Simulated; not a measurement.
# S8Pd2P2Na2, PBE +U: a self-consistent calculation at fixed positions

Program: an electronic-structure code (development build), plane waves with its own PAW datasets. The cell matches entry 1532618 of the Crystallography Open Database, at 1.009 times its volume per atom.

## Input

Lengths are in Å, energies in eV and positions fractional. Keys for the starting density, mixing and convergence are left out.

```yaml
crystal:
  lattice:
    - [-3.66468119, 3.66468119, 6.13377982]
    - [3.66468119, -3.66468119, 6.13377982]
    - [3.66468119, 3.66468119, -6.13377982]
  atoms:
    - { symbol: S, position: [0.29176, 0.491, 0.5] }
    - { symbol: S, position: [0.491, 0.991, 0.19924] }
    - { symbol: S, position: [0.991, 0.79176, 0.5] }
    - { symbol: S, position: [0.79176, 0.29176, 0.80076] }
    - { symbol: S, position: [0.20824, 0.70824, 0.19924] }
    - { symbol: S, position: [0.009, 0.20824, 0.5] }
    - { symbol: S, position: [0.509, 0.009, 0.80076] }
    - { symbol: S, position: [0.70824, 0.509, 0.5] }
    - { symbol: Pd, position: [0.0, 0.5, 0.5], spin: 1.0 }
    - { symbol: Pd, position: [0.5, 0.0, 0.5], spin: 1.0 }
    - { symbol: P, position: [0.25, 0.75, 0.5] }
    - { symbol: P, position: [0.75, 0.25, 0.5] }
    - { symbol: Na, position: [0.25, 0.25, 0.0] }
    - { symbol: Na, position: [0.75, 0.75, 0.0] }
kpoints:
  mp_grid: { grid: [3, 3, 4], shift: [0.0, 0.0, 0.5] }
magnetization:
  spin_polarized: true
scf:
  occupations: { method: fermi_dirac }
  lower_state_search: "off"
hamiltonian:
  pseudopotentials: { kind: paw }
  xc: pbe
  hubbard:
    projectors: all-electron-ortho-atomic
    sites: [{ species: Pd, l: d, u_eff: 3.45 }]
basis:
  ecutwfc: 420
```

## Result

- Free energy: -25652.4235 eV per cell, -1832.3160 eV per atom (its zero depends on the PAW datasets)
- Energy extrapolated to zero smearing: -25652.4233 eV per cell
- Valence electrons: 112
- k-points at the start of the run: 12
- Spin: collinear, with every site's spin moment under 0.01 μB

Electrons near each atom are the smooth valence density's integral over a sphere (radii in Å: S 1.32, Pd 1.40, P 1.39, Na 1.40). The spheres may overlap, only waves up to 11 Å⁻¹ are summed, and the values aren't ionic charges.

| Atom | Electrons |
|---|---|
| S 1 | 5.50 |
| S 2 | 5.49 |
| S 3 | 5.50 |
| S 4 | 5.49 |
| S 5 | 5.49 |
| S 6 | 5.50 |
| S 7 | 5.49 |
| S 8 | 5.50 |
| Pd 9 | 17.56 |
| Pd 10 | 17.56 |
| P 11 | 5.61 |
| P 12 | 5.61 |
| Na 13 | 8.18 |
| Na 14 | 8.18 |

Long-wave Fourier components of the smooth valence density, as the integral over the cell of the density times exp(-iG·r), in electrons:

| h k l | d, Å | Re | Im |
|---|---|---|---|
| 1 1 -1 | 6.134 | 0.28 | 0.00 |
| 0 0 1 | 5.183 | -34.3 | 0.00 |
| 1 -1 0 | 5.183 | -34.3 | 0.00 |
| 0 2 -1 | 3.959 | -35.0 | 0.00 |
| 1 1 0 | 3.959 | -35.0 | 0.00 |
| 1 1 -2 | 3.959 | -35.0 | 0.00 |
| 2 0 -1 | 3.959 | -35.0 | 0.00 |
| 1 -1 1 | 3.665 | 37.0 | 0.00 |
| 1 -1 -1 | 3.665 | 37.0 | 0.00 |
| 0 1 1 | 3.167 | 10.9 | 0.00 |
| 0 1 -2 | 3.167 | -10.9 | 0.00 |
| 1 0 1 | 3.167 | -10.9 | 0.00 |
| 1 0 -2 | 3.167 | 10.9 | 0.00 |
| 1 -2 0 | 3.167 | -10.9 | 0.00 |

This state isn't known to be the ground state.
